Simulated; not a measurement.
# F8Si6, PBE: a self-consistent calculation at fixed positions

Program: an electronic-structure code (development build), plane waves with its own PAW datasets. The cell is disordered. It was generated, and needn't be a real material.

## Input

Lengths are in Å, energies in eV and positions fractional. Keys for the starting density, mixing and convergence are left out.

```yaml
crystal:
  lattice:
    - [5.125966, 0.543223, -0.521321]
    - [0.722552, 4.960399, -0.429233]
    - [-0.221766, 0.099686, 6.46939]
  atoms:
    - { symbol: F, position: [0.962549, 0.214696, 0.51921] }
    - { symbol: F, position: [0.245565, 0.397052, 0.548554] }
    - { symbol: F, position: [0.360238, 0.790121, 0.490577] }
    - { symbol: F, position: [0.709207, 0.603742, 0.592882] }
    - { symbol: F, position: [0.722231, 0.175105, 0.283768] }
    - { symbol: F, position: [0.716743, 0.945933, 0.500544] }
    - { symbol: F, position: [0.410883, 0.931269, 0.007833] }
    - { symbol: F, position: [0.423309, 0.604631, 0.738071] }
    - { symbol: Si, position: [0.622036, 0.248513, 0.937723] }
    - { symbol: Si, position: [0.037482, 0.913139, 0.776072] }
    - { symbol: Si, position: [0.147251, 0.235448, 0.224855] }
    - { symbol: Si, position: [0.149864, 0.731699, 0.166368] }
    - { symbol: Si, position: [0.687323, 0.629512, 0.236393] }
    - { symbol: Si, position: [0.044604, 0.415764, 0.840151] }
kpoints:
  mp_grid: { grid: [4, 4, 3], shift: [0.5, 0.5, 0.5] }
magnetization:
  spin_polarized: false
scf:
  occupations: { method: fermi_dirac }
  lower_state_search: "off"
hamiltonian:
  pseudopotentials: { kind: paw }
  xc: pbe
basis:
  ecutwfc: 420
```

## Result

- Free energy: -10261.0209 eV per cell, -732.9301 eV per atom (its zero depends on the PAW datasets)
- Energy extrapolated to zero smearing: -10260.9166 eV per cell
- Valence electrons: 80
- k-points at the start of the run: 24
- Spin: not polarised

Electrons near each atom are the smooth valence density's integral over a sphere (radii in Å: F 0.96, Si 1.40). The spheres may overlap, only waves up to 11 Å⁻¹ are summed, and the values aren't ionic charges.

| Atom | Electrons |
|---|---|
| F 1 | 6.70 |
| F 2 | 6.65 |
| F 3 | 6.63 |
| F 4 | 6.65 |
| F 5 | 6.66 |
| F 6 | 6.64 |
| F 7 | 6.69 |
| F 8 | 6.67 |
| Si 9 | 2.95 |
| Si 10 | 3.02 |
| Si 11 | 3.05 |
| Si 12 | 3.21 |
| Si 13 | 2.94 |
| Si 14 | 3.17 |

Long-wave Fourier components of the smooth valence density, as its integral over the cell times exp(-iG·r), in electrons:

| h k l | d, Å | Re | Im |
|---|---|---|---|
| 0 0 1 | 6.411 | -20.1 | 4.05 |
| 1 0 0 | 4.976 | -7.90 | 1.32 |
| 0 1 0 | 4.862 | 0.72 | 2.33 |
| 1 0 -1 | 4.177 | -9.08 | -3.49 |
| 1 1 0 | 4.007 | 4.97 | -8.66 |
| 0 1 -1 | 3.957 | 11.5 | 10.8 |
| 0 1 1 | 3.796 | -2.63 | -9.53 |
| 1 0 1 | 3.724 | 2.59 | -8.64 |
| 1 1 -1 | 3.617 | -5.60 | 0.32 |
| 1 1 1 | 3.215 | 2.95 | 0.39 |
| 0 0 2 | 3.205 | 15.2 | -7.58 |
| 1 -1 0 | 3.114 | -5.02 | 19.3 |
| 1 -1 -1 | 2.853 | -3.99 | -25.8 |
| 1 0 -2 | 2.852 | 0.38 | -4.67 |

This state isn't known to be the ground state.
